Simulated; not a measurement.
# Au2Br6Cs2, PBE: a self-consistent calculation at fixed positions

Program: an electronic-structure code (development build), plane waves with its own PAW datasets. The cell is a known structure type with other elements put in, at an estimated volume. It was generated, and needn't be a real material.

## Input

Lengths are in Å, energies in eV and positions fractional. Keys for the starting density, mixing and convergence are left out.

```yaml
crystal:
  lattice:
    - [0.0, 7.80039, 0.0]
    - [7.80039, 0.0, 0.0]
    - [3.900195, 3.900195, -5.693042]
  atoms:
    - { symbol: Au, position: [0.0, 0.0, 0.0] }
    - { symbol: Au, position: [0.5, 0.5, 0.0] }
    - { symbol: Br, position: [0.2258, 0.2258, 0.0] }
    - { symbol: Br, position: [0.2258, 0.7742, 0.0] }
    - { symbol: Br, position: [0.7742, 0.7742, 0.0] }
    - { symbol: Br, position: [0.7742, 0.2258, 0.0] }
    - { symbol: Br, position: [0.7139, 0.7139, 0.5722] }
    - { symbol: Br, position: [0.2861, 0.2861, 0.4278] }
    - { symbol: Cs, position: [0.75, 0.25, 0.5] }
    - { symbol: Cs, position: [0.25, 0.75, 0.5] }
kpoints:
  mp_grid: { grid: [3, 3, 3], shift: [0.0, 0.0, 0.5] }
magnetization:
  spin_polarized: false
scf:
  occupations: { method: fermi_dirac }
  lower_state_search: "off"
hamiltonian:
  pseudopotentials: { kind: paw }
  xc: pbe
basis:
  ecutwfc: 420
```

## Result

- Free energy: -54348.3358 eV per cell, -5434.8336 eV per atom (its zero depends on the PAW datasets)
- Energy extrapolated to zero smearing: -54348.3323 eV per cell
- Valence electrons: 98
- k-points at the start of the run: 6
- Spin: not polarised

Electrons near each atom are the smooth valence density's integral over a sphere (radii in Å: Au 1.40, Br 1.40, Cs 1.40). The spheres may overlap, only waves up to 11 Å⁻¹ are summed, and the values aren't ionic charges.

| Atom | Electrons |
|---|---|
| Au 1 | 17.87 |
| Au 2 | 17.81 |
| Br 3 | 6.08 |
| Br 4 | 6.08 |
| Br 5 | 6.08 |
| Br 6 | 6.08 |
| Br 7 | 6.12 |
| Br 8 | 6.12 |
| Cs 9 | 6.68 |
| Cs 10 | 6.68 |

Long-wave Fourier components of the smooth valence density, as its integral over the cell times exp(-iG·r), in electrons:

| h k l | d, Å | Re | Im |
|---|---|---|---|
| 0 1 0 | 6.435 | 0.84 | 0.00 |
| 0 1 1 | 6.435 | 0.84 | 0.00 |
| 1 0 0 | 6.435 | 0.84 | 0.00 |
| 1 0 1 | 6.435 | 0.84 | 0.00 |
| 0 0 1 | 5.693 | 32.1 | 0.00 |
| 1 1 1 | 5.516 | 31.3 | 0.00 |
| 1 -1 0 | 5.516 | 31.3 | 0.00 |
| 1 1 0 | 3.961 | 30.1 | 0.00 |
| 1 1 2 | 3.961 | 30.1 | 0.00 |
| 1 -1 1 | 3.961 | 30.1 | 0.00 |
| 1 -1 -1 | 3.961 | 30.1 | 0.00 |
| 0 2 1 | 3.900 | 29.4 | 0.00 |
| 2 0 1 | 3.900 | 29.4 | 0.00 |
| 0 1 2 | 3.413 | 6.53 | 0.00 |

This state isn't known to be the ground state.
